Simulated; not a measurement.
# Ho4Ge8Ir4, PBE: a self-consistent calculation at fixed positions

Program: an electronic-structure code (development build), plane waves with its own PAW datasets. The cell is strained, with displaced atoms. It was generated, and needn't be a real material.

## Input

Lengths are in Å, energies in eV and positions fractional. Keys for the starting density, mixing and convergence are left out.

```yaml
crystal:
  lattice:
    - [-0.048304, -0.019686, 8.983102]
    - [4.287224, 0.044792, -0.023242]
    - [2.252113, 8.300158, -4.521009]
  atoms:
    - { symbol: Ho, position: [0.264098, 0.009699, 0.001995] }
    - { symbol: Ho, position: [0.741793, 0.997747, 0.99486] }
    - { symbol: Ge, position: [0.079728, 0.421234, 0.171626] }
    - { symbol: Ge, position: [0.908934, 0.578531, 0.827245] }
    - { symbol: Ge, position: [0.574181, 0.42167, 0.149927] }
    - { symbol: Ge, position: [0.425325, 0.588439, 0.850918] }
    - { symbol: Ho, position: [0.712469, 0.793869, 0.431352] }
    - { symbol: Ho, position: [0.285355, 0.215702, 0.565321] }
    - { symbol: Ge, position: [0.64062, 0.206148, 0.593065] }
    - { symbol: Ge, position: [0.050774, 0.799098, 0.416141] }
    - { symbol: Ge, position: [0.36626, 0.802333, 0.410803] }
    - { symbol: Ge, position: [0.945596, 0.201051, 0.585753] }
    - { symbol: Ir, position: [0.384493, 0.360096, 0.291228] }
    - { symbol: Ir, position: [0.090662, 0.651504, 0.71679] }
    - { symbol: Ir, position: [0.624456, 0.647694, 0.706502] }
    - { symbol: Ir, position: [0.909303, 0.351201, 0.290908] }
kpoints:
  mp_grid: { grid: [3, 4, 2], shift: [0.5, 0.5, 0.0] }
magnetization:
  spin_polarized: false
scf:
  occupations: { method: fermi_dirac }
  lower_state_search: "off"
hamiltonian:
  pseudopotentials: { kind: paw }
  xc: pbe
basis:
  ecutwfc: 420
```

## Result

- Free energy: -127379.4004 eV per cell, -7961.2125 eV per atom (its zero depends on the PAW datasets)
- Energy extrapolated to zero smearing: -127377.9693 eV per cell
- Valence electrons: 264
- k-points at the start of the run: 12
- Spin: not polarised

Electrons near each atom are the smooth valence density's integral over a sphere (radii in Å: Ho 1.40, Ge 1.40, Ir 1.40). The spheres may overlap, only waves up to 11 Å⁻¹ are summed, and the values aren't ionic charges.

| Atom | Electrons |
|---|---|
| Ho 1 | 18.84 |
| Ho 2 | 18.82 |
| Ge 3 | 13.17 |
| Ge 4 | 13.34 |
| Ge 5 | 13.03 |
| Ge 6 | 13.00 |
| Ho 7 | 19.06 |
| Ho 8 | 19.05 |
| Ge 9 | 13.30 |
| Ge 10 | 13.19 |
| Ge 11 | 13.24 |
| Ge 12 | 13.20 |
| Ir 13 | 16.17 |
| Ir 14 | 16.16 |
| Ir 15 | 16.27 |
| Ir 16 | 16.20 |

Long-wave Fourier components of the smooth valence density, as its integral over the cell times exp(-iG·r), in electrons:

| h k l | d, Å | Re | Im |
|---|---|---|---|
| 0 0 1 | 8.267 | -29.2 | 0.53 |
| 1 0 -1 | 7.907 | 1.99 | -1.33 |
| 1 0 0 | 7.879 | -1.18 | 2.04 |
| 1 0 -2 | 4.706 | -11.1 | -1.26 |
| 1 0 1 | 4.689 | -11.1 | 0.16 |
| 2 0 -1 | 4.491 | -23.3 | 4.43 |
| 0 1 1 | 4.170 | -22.3 | 0.62 |
| 0 0 2 | 4.133 | 10.1 | 1.48 |
| 0 1 0 | 4.129 | -16.3 | -0.04 |
| 2 0 -2 | 3.953 | -10.9 | 1.55 |
| 2 0 0 | 3.940 | -10.4 | 2.01 |
| 1 -1 -1 | 3.885 | -14.3 | -0.40 |
| 1 1 0 | 3.853 | -13.7 | -0.88 |
| 1 -1 -2 | 3.544 | 15.3 | 1.97 |

This state isn't known to be the ground state.
